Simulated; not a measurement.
# O2Pa2, PBE with spin-orbit coupling: a self-consistent calculation at fixed positions

Program: an electronic-structure code (development build), plane waves with its own PAW datasets. The cell is strained, with displaced atoms. It was generated, and needn't be a real material.

## Input

Lengths are in Å, energies in eV and positions fractional. Keys for the starting density, mixing and convergence are left out.

```yaml
crystal:
  lattice:
    - [-2.510432, -0.007232, 2.465348]
    - [2.482746, 0.007927, 2.437662]
    - [0.015159, 4.811772, 0.000695]
  atoms:
    - { symbol: O, position: [0.00872, 0.011972, 0.02273] }
    - { symbol: O, position: [0.473921, 0.481322, 0.496687] }
    - { symbol: Pa, position: [0.956304, 0.048415, 0.506239] }
    - { symbol: Pa, position: [0.483193, 0.521172, 0.071383] }
kpoints:
  mp_grid: { grid: [5, 5, 4], shift: [0.5, 0.0, 0.0] }
magnetization:
  noncollinear: true
  spin_orbit: true
scf:
  occupations: { method: fermi_dirac }
hamiltonian:
  pseudopotentials: { kind: paw_fr }
  xc: pbe
basis:
  ecutwfc: 420
```

## Result

- Free energy: -28591.9866 eV per cell, -7147.9966 eV per atom (its zero depends on the PAW datasets)
- Energy extrapolated to zero smearing: -28591.8682 eV per cell
- Valence electrons: 38
- k-points at the start of the run: 51
- Spin: spinor wavefunctions, with every site's spin moment under 0.01 μB

Electrons near each atom are the smooth valence density's integral over a sphere (radii in Å: O 0.95, Pa 1.40). The spheres may overlap, only waves up to 11 Å⁻¹ are summed, and the values aren't ionic charges.

| Atom | Electrons |
|---|---|
| O 1 | 5.74 |
| O 2 | 5.85 |
| Pa 3 | 10.02 |
| Pa 4 | 10.11 |

Long-wave Fourier components of the smooth valence density, as the integral over the cell of the density times exp(-iG·r), in electrons:

| h k l | d, Å | Re | Im |
|---|---|---|---|
| 0 0 1 | 4.812 | -0.89 | -4.33 |
| 1 0 0 | 3.518 | -0.12 | 0.01 |
| 0 1 0 | 3.479 | -0.20 | -1.94 |
| 1 0 -1 | 2.845 | 0.65 | -2.64 |
| 1 0 1 | 2.834 | 0.16 | 0.39 |
| 0 1 1 | 2.825 | 0.75 | 3.45 |
| 0 1 -1 | 2.813 | 0.36 | 0.49 |
| 1 -1 0 | 2.496 | 13.5 | 2.78 |
| 1 1 0 | 2.451 | 13.5 | 0.38 |
| 0 0 2 | 2.406 | 11.9 | -3.37 |
| 1 -1 -1 | 2.222 | -0.14 | 0.59 |
| 1 -1 1 | 2.210 | 0.29 | -2.32 |
| 1 1 1 | 2.185 | -0.20 | -2.79 |
| 1 1 -1 | 2.184 | -0.07 | 0.06 |

This state isn't known to be the ground state.
